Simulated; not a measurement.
# Lu2Zn2, r2SCAN: a self-consistent calculation at fixed positions

Program: an electronic-structure code (development build), plane waves with its own PAW datasets. The cell is a known structure type with other elements put in, at an estimated volume, with no exact symmetry. It was generated, and needn't be a real material.

## Input

Lengths are in Å, energies in eV and positions fractional. Keys for the starting density, mixing and convergence are left out.

```yaml
crystal:
  lattice:
    - [7.23043831, 0.0833013, -0.10976459]
    - [0.04165014, 3.60891842, 0.0034364]
    - [-0.05488229, 0.0034364, 3.50992592]
  atoms:
    - { symbol: Lu, position: [0.991797, 0.089354, 0.057214] }
    - { symbol: Lu, position: [0.506301, 0.051339, 0.994423] }
    - { symbol: Zn, position: [0.212407, 0.513578, 0.484091] }
    - { symbol: Zn, position: [0.737761, 0.438952, 0.465975] }
kpoints:
  mp_grid: { grid: [3, 5, 5], shift: [0.0, 0.5, 0.5] }
magnetization:
  spin_polarized: false
scf:
  occupations: { method: methfessel_paxton, width: 0.1278 }
  lower_state_search: "off"
hamiltonian:
  pseudopotentials: { kind: paw }
  xc: r2scan
basis:
  ecutwfc: 500
```

## Result

- Free energy: -36139.4094 eV per cell, -9034.8524 eV per atom (its zero depends on the PAW datasets)
- Energy extrapolated to zero smearing: -36139.4099 eV per cell
- Valence electrons: 74
- k-points at the start of the run: 38
- Spin: not polarised

Electrons near each atom are the smooth valence density's integral over a sphere (radii in Å: Lu 1.40, Zn 1.40). The spheres may overlap, only waves up to 11 Å⁻¹ are summed, and the values aren't ionic charges.

| Atom | Electrons |
|---|---|
| Lu 1 | 22.86 |
| Lu 2 | 22.74 |
| Zn 3 | 11.25 |
| Zn 4 | 11.36 |

Long-wave Fourier components of the smooth valence density, as its integral over the cell times exp(-iG·r), in electrons:

| h k l | d, Å | Re | Im |
|---|---|---|---|
| 1 0 0 | 7.226 | 1.77 | 2.37 |
| 2 0 0 | 3.613 | 20.0 | -5.27 |
| 0 1 0 | 3.608 | 15.9 | -18.8 |
| 0 0 1 | 3.509 | 17.8 | -8.83 |
| 1 1 0 | 3.258 | 1.53 | -1.58 |
| 1 -1 0 | 3.199 | -7.96 | 5.23 |
| 1 0 -1 | 3.195 | -3.81 | 8.43 |
| 1 0 1 | 3.119 | -1.18 | -5.35 |
| 2 1 0 | 2.583 | 41.9 | -6.07 |
| 2 0 -1 | 2.557 | 43.9 | 7.44 |
| 2 -1 0 | 2.524 | 40.7 | 15.4 |
| 0 1 1 | 2.519 | 37.7 | -12.1 |
| 0 1 -1 | 2.512 | 44.1 | -8.53 |
| 2 0 1 | 2.479 | 42.9 | 2.24 |

This state isn't known to be the ground state.
